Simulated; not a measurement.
# Ge2Ag2Gd2, PBE: a self-consistent calculation at fixed positions

Program: an electronic-structure code (development build), plane waves with its own PAW datasets. The cell is a known structure type with other elements put in, then strained and with its atoms displaced. It was generated, and needn't be a real material.

## Input

Lengths are in Å, energies in eV and positions fractional. Keys for the starting density, mixing and convergence are left out.

```yaml
crystal:
  lattice:
    - [2.230773, 3.866142, 0.000612]
    - [-2.230314, 3.865878, 0.00034]
    - [0.000471, 0.000952, 7.730982]
  atoms:
    - { symbol: Ge, position: [0.328985, 0.310651, 0.45459] }
    - { symbol: Ge, position: [0.646292, 0.702523, 0.950781] }
    - { symbol: Ag, position: [0.334593, 0.341165, 0.008998] }
    - { symbol: Ag, position: [0.695797, 0.647668, 0.497122] }
    - { symbol: Gd, position: [0.000135, 0.001953, 0.23314] }
    - { symbol: Gd, position: [0.006436, 0.018191, 0.756364] }
kpoints:
  mp_grid: { grid: [5, 5, 3], shift: [0.0, 0.0, 0.0] }
magnetization:
  spin_polarized: true
scf:
  occupations: { method: fermi_dirac, width: 0.0855 }
hamiltonian:
  pseudopotentials: { kind: paw }
  xc: pbe
basis:
  ecutwfc: 420
```

## Result

- Free energy: -42438.9300 eV per cell, -7073.1550 eV per atom (its zero depends on the PAW datasets)
- Energy extrapolated to zero smearing: -42438.9055 eV per cell
- Valence electrons: 102
- k-points at the start of the run: 38
- Spin: collinear
- Total spin moment of the cell: about 14.0 μB

Electrons near each atom are the smooth valence density's integral over a sphere (radii in Å: Ge 1.40, Ag 1.40, Gd 1.40). The spheres may overlap, only waves up to 11 Å⁻¹ are summed, and the values aren't ionic charges. The spin moments are the program's own, from other spheres that don't overlap.

| Atom | Electrons | Spin moment, μB |
|---|---|---|
| Ge 1 | 13.03 | -0.03 |
| Ge 2 | 13.09 | -0.04 |
| Ag 3 | 18.26 | 0.00 |
| Ag 4 | 18.22 | 0.00 |
| Gd 5 | 15.67 | 6.93 |
| Gd 6 | 15.66 | 6.91 |

Long-wave Fourier components of the smooth valence density, as its integral over the cell times exp(-iG·r), in electrons:

| h k l | d, Å | Re | Im |
|---|---|---|---|
| 0 0 1 | 7.731 | 2.23 | -0.95 |
| 1 1 0 | 3.866 | -3.40 | -1.71 |
| 0 0 2 | 3.865 | 22.8 | 9.66 |
| 1 0 0 | 3.864 | 0.66 | -0.26 |
| 0 1 0 | 3.864 | 0.78 | -1.86 |
| 1 1 1 | 3.458 | 10.8 | 8.38 |
| 1 1 -1 | 3.457 | -3.27 | 7.49 |
| 1 0 1 | 3.457 | -7.10 | -8.23 |
| 0 1 1 | 3.456 | -1.80 | -3.16 |
| 0 1 -1 | 3.456 | 8.43 | -4.58 |
| 1 0 -1 | 3.456 | 3.19 | -8.20 |
| 1 1 2 | 2.734 | -37.5 | -5.05 |
| 1 0 2 | 2.733 | -38.1 | -5.74 |
| 1 1 -2 | 2.733 | -41.8 | 9.23 |

This state isn't known to be the ground state.
